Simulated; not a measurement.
# Ti2Se6Ru2, r2SCAN +U: a self-consistent calculation at fixed positions

Program: an electronic-structure code (development build), plane waves with its own PAW datasets. The cell is a known structure type with other elements put in, then strained and with its atoms displaced. It was generated, and needn't be a real material.

## Input

Lengths are in Å, energies in eV and positions fractional. Keys for the starting density, mixing and convergence are left out.

```yaml
crystal:
  lattice:
    - [6.686332, 0.077596, -0.144098]
    - [-3.275966, 5.854877, 0.135988]
    - [-0.123665, 0.063361, 5.530622]
  atoms:
    - { symbol: Ti, position: [0.0075, 0.999859, 0.002711], spin: 1.0 }
    - { symbol: Ti, position: [0.003646, 0.006063, 0.504548], spin: 1.0 }
    - { symbol: Se, position: [0.16052, 0.324156, 0.251756] }
    - { symbol: Se, position: [0.839539, 0.167161, 0.753634] }
    - { symbol: Se, position: [0.664969, 0.835821, 0.237744] }
    - { symbol: Se, position: [0.833898, 0.677839, 0.753959] }
    - { symbol: Se, position: [0.166687, 0.832063, 0.25244] }
    - { symbol: Se, position: [0.328517, 0.168655, 0.751985] }
    - { symbol: Ru, position: [0.331596, 0.664653, 0.746348], spin: 2.0 }
    - { symbol: Ru, position: [0.667426, 0.323795, 0.250399], spin: 2.0 }
kpoints:
  mp_grid: { grid: [3, 3, 3], shift: [0.5, 0.5, 0.0] }
magnetization:
  spin_polarized: true
scf:
  occupations: { method: fermi_dirac }
hamiltonian:
  pseudopotentials: { kind: paw }
  xc: r2scan
  hubbard:
    projectors: all-electron-ortho-atomic
    sites:
      - { species: Ru, l: d, u_eff: 3.52 }
      - { species: Ti, l: d, u_eff: 5.12 }
    double_counting: amf
basis:
  ecutwfc: 500
```

## Result

- Free energy: -49660.8058 eV per cell, -4966.0806 eV per atom (its zero depends on the PAW datasets)
- Energy extrapolated to zero smearing: -49660.7256 eV per cell
- Valence electrons: 152
- k-points at the start of the run: 14
- Spin: collinear
- Total spin moment of the cell: about 2.0 μB

Electrons near each atom are the smooth valence density's integral over a sphere (radii in Å: Ti 1.40, Se 1.40, Ru 1.40). The spheres may overlap, only waves up to 11 Å⁻¹ are summed, and the values aren't ionic charges. The spin moments are the program's own, from other spheres that don't overlap.

| Atom | Electrons | Spin moment, μB |
|---|---|---|
| Ti 1 | 11.80 | 0.15 |
| Ti 2 | 11.71 | 0.18 |
| Se 3 | 15.20 | -0.03 |
| Se 4 | 15.20 | -0.03 |
| Se 5 | 15.10 | -0.04 |
| Se 6 | 15.18 | -0.04 |
| Se 7 | 15.19 | -0.03 |
| Se 8 | 15.21 | -0.02 |
| Ru 9 | 14.38 | 0.88 |
| Ru 10 | 14.38 | 0.88 |

Long-wave Fourier components of the smooth valence density, as its integral over the cell times exp(-iG·r), in electrons:

| h k l | d, Å | Re | Im |
|---|---|---|---|
| 0 1 0 | 5.891 | 23.2 | -0.95 |
| 1 0 0 | 5.871 | 22.5 | -1.07 |
| 1 -1 0 | 5.753 | 21.8 | 1.31 |
| 0 0 1 | 5.526 | 1.22 | 0.15 |
| 1 -1 -1 | 4.087 | -0.34 | -2.58 |
| 1 0 -1 | 4.080 | 0.68 | 0.87 |
| 0 1 1 | 4.077 | 1.34 | 0.10 |
| 0 1 -1 | 3.985 | 0.03 | 1.58 |
| 1 0 1 | 3.970 | -1.23 | 2.15 |
| 1 -1 1 | 3.890 | 1.95 | 2.50 |
| 1 1 0 | 3.421 | 13.9 | -0.84 |
| 1 -2 0 | 3.351 | 13.6 | -0.43 |
| 2 -1 0 | 3.340 | 13.5 | -0.82 |
| 0 2 0 | 2.946 | -30.5 | -0.89 |

This state isn't known to be the ground state.
